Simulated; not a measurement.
# Te4Zr2Cu, PBE: a self-consistent calculation at fixed positions

Program: an electronic-structure code (development build), plane waves with its own PAW datasets. The system is an isolated atom, molecule or cluster in a periodic box.

## Input

Lengths are in Å, energies in eV and positions fractional. Keys for the starting density, mixing and convergence are left out.

```yaml
crystal:
  lattice:
    - [12.681601, 0.0, 0.0]
    - [0.0, 14.272633, 0.0]
    - [0.0, 0.0, 13.008552]
  atoms:
    - { symbol: Te, position: [0.65744721, 0.501097332, 0.555549258] }
    - { symbol: Zr, position: [0.449857152, 0.522539877, 0.612288687] }
    - { symbol: Zr, position: [0.645300579, 0.320188249, 0.515090075] }
    - { symbol: Te, position: [0.54002944, 0.304366957, 0.333943226] }
    - { symbol: Te, position: [0.34255279, 0.504007634, 0.432426576] }
    - { symbol: Te, position: [0.459914661, 0.695633043, 0.666056774] }
    - { symbol: Cu, position: [0.54437269, 0.478642489, 0.418246124], spin: 1 }
kpoints:
  mp_grid: { grid: [1, 1, 1], shift: [0.0, 0.0, 0.0] }
magnetization:
  spin_polarized: true
scf:
  occupations: { method: fermi_dirac }
hamiltonian:
  pseudopotentials: { kind: paw }
  xc: pbe
basis:
  ecutwfc: 420
```

## Result

- Free energy: -42909.8421 eV per cell, -6129.9774 eV per atom (its zero depends on the PAW datasets)
- Energy extrapolated to zero smearing: -42909.8021 eV per cell
- Valence electrons: 107
- k-points at the start of the run: 1
- Spin: collinear
- Total spin moment of the cell: about 1.1 μB

Electrons near each atom are the smooth valence density's integral over a sphere (radii in Å: Te 1.40, Zr 1.40, Cu 1.40). The spheres may overlap, only waves up to 11 Å⁻¹ are summed, and the values aren't ionic charges. The spin moments are the program's own, from other spheres that don't overlap.

| Atom | Electrons | Spin moment, μB |
|---|---|---|
| Te 1 | 14.35 | -0.01 |
| Zr 2 | 10.09 | 0.01 |
| Zr 3 | 10.00 | 0.53 |
| Te 4 | 14.08 | -0.06 |
| Te 5 | 14.13 | -0.01 |
| Te 6 | 14.14 | 0.00 |
| Cu 7 | 18.64 | -0.01 |

Long-wave Fourier components of the smooth valence density, as its integral over the cell times exp(-iG·r), in electrons:

| h k l | d, Å | Re | Im |
|---|---|---|---|
| 0 1 0 | 14.273 | -76.4 | -10.4 |
| 0 0 1 | 13.009 | -80.5 | -2.08 |
| 1 0 0 | 12.682 | -82.7 | 10.3 |
| 0 1 1 | 9.614 | 35.8 | 12.9 |
| 0 1 -1 | 9.614 | 88.0 | 7.47 |
| 1 1 0 | 9.480 | 73.1 | 1.11 |
| 1 -1 0 | 9.480 | 40.8 | -11.9 |
| 1 0 1 | 9.081 | 60.6 | -8.39 |
| 1 0 -1 | 9.081 | 58.8 | -12.4 |
| 1 1 1 | 7.662 | -29.0 | -2.80 |
| 1 1 -1 | 7.662 | -84.4 | 1.31 |
| 1 -1 1 | 7.662 | -54.6 | 9.25 |
| 1 -1 -1 | 7.662 | -11.4 | 15.0 |
| 0 2 0 | 7.136 | 27.0 | 8.83 |

This state isn't known to be the ground state.
